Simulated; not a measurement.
# AgCrSe2, a composed functional: a self-consistent calculation at fixed positions

Program: an electronic-structure code (development build), plane waves with its own PAW datasets. The cell is a slab in vacuum. It was generated, and needn't be a real material.

## Input

Lengths are in Å, energies in eV and positions fractional. Keys for the starting density, mixing and convergence are left out.

```yaml
crystal:
  lattice:
    - [8.407862, 0.0, 0.0]
    - [-0.112453, -3.736505, 0.0]
    - [0.0, 0.0, 15.435141]
  atoms:
    - { symbol: Ag, position: [0.266272, 0.107182, 0.135915] }
    - { symbol: Cr, position: [0.946116, 0.092133, 0.025599] }
    - { symbol: Se, position: [0.766624, 0.639891, 0.063556] }
    - { symbol: Se, position: [0.134531, 0.5675, 0.023153] }
kpoints:
  mp_grid: { grid: [2, 5, 1], shift: [0.5, 0.0, 0.0] }
magnetization:
  spin_polarized: true
scf:
  occupations: { method: fermi_dirac }
hamiltonian:
  pseudopotentials: { kind: paw }
  xc:
    exchange: { pbe: { weight: 1.0, kappa: 1.215, mu: 0.1062 } }
    correlation: pbe
basis:
  ecutwfc: 420
```

## Result

- Free energy: -21655.7596 eV per cell, -5413.9399 eV per atom (its zero depends on the PAW datasets)
- Energy extrapolated to zero smearing: -21655.7283 eV per cell
- Valence electrons: 65
- k-points at the start of the run: 5
- Spin: collinear
- Total spin moment of the cell: about 3.0 μB

Electrons near each atom are the smooth valence density's integral over a sphere (radii in Å: Ag 1.40, Cr 1.40, Se 1.40). The spheres may overlap, only waves up to 11 Å⁻¹ are summed, and the values aren't ionic charges. The spin moments are the program's own, from other spheres that don't overlap.

| Atom | Electrons | Spin moment, μB |
|---|---|---|
| Ag 1 | 17.81 | 0.01 |
| Cr 2 | 13.26 | 2.86 |
| Se 3 | 14.96 | -0.24 |
| Se 4 | 15.06 | -0.09 |

Long-wave Fourier components of the smooth valence density, as the integral over the cell of the density times exp(-iG·r), in electrons:

| h k l | d, Å | Re | Im |
|---|---|---|---|
| 0 0 1 | 15.435 | 55.9 | -24.6 |
| 1 0 0 | 8.404 | 22.2 | -9.59 |
| 0 0 2 | 7.718 | 34.8 | -36.7 |
| 1 0 1 | 7.381 | 13.8 | -7.33 |
| 1 0 -1 | 7.381 | 30.2 | -1.91 |
| 1 0 2 | 5.684 | 13.1 | -0.11 |
| 1 0 -2 | 5.684 | 29.2 | 11.5 |
| 0 0 3 | 5.145 | 14.5 | -33.3 |
| 1 0 3 | 4.388 | 20.4 | 2.86 |
| 1 0 -3 | 4.388 | 17.8 | 21.1 |
| 2 0 0 | 4.202 | -20.5 | -0.20 |
| 2 0 1 | 4.054 | -11.8 | 13.4 |
| 2 0 -1 | 4.054 | -16.8 | -16.1 |
| 0 0 4 | 3.859 | 4.51 | -21.9 |

This state isn't known to be the ground state.
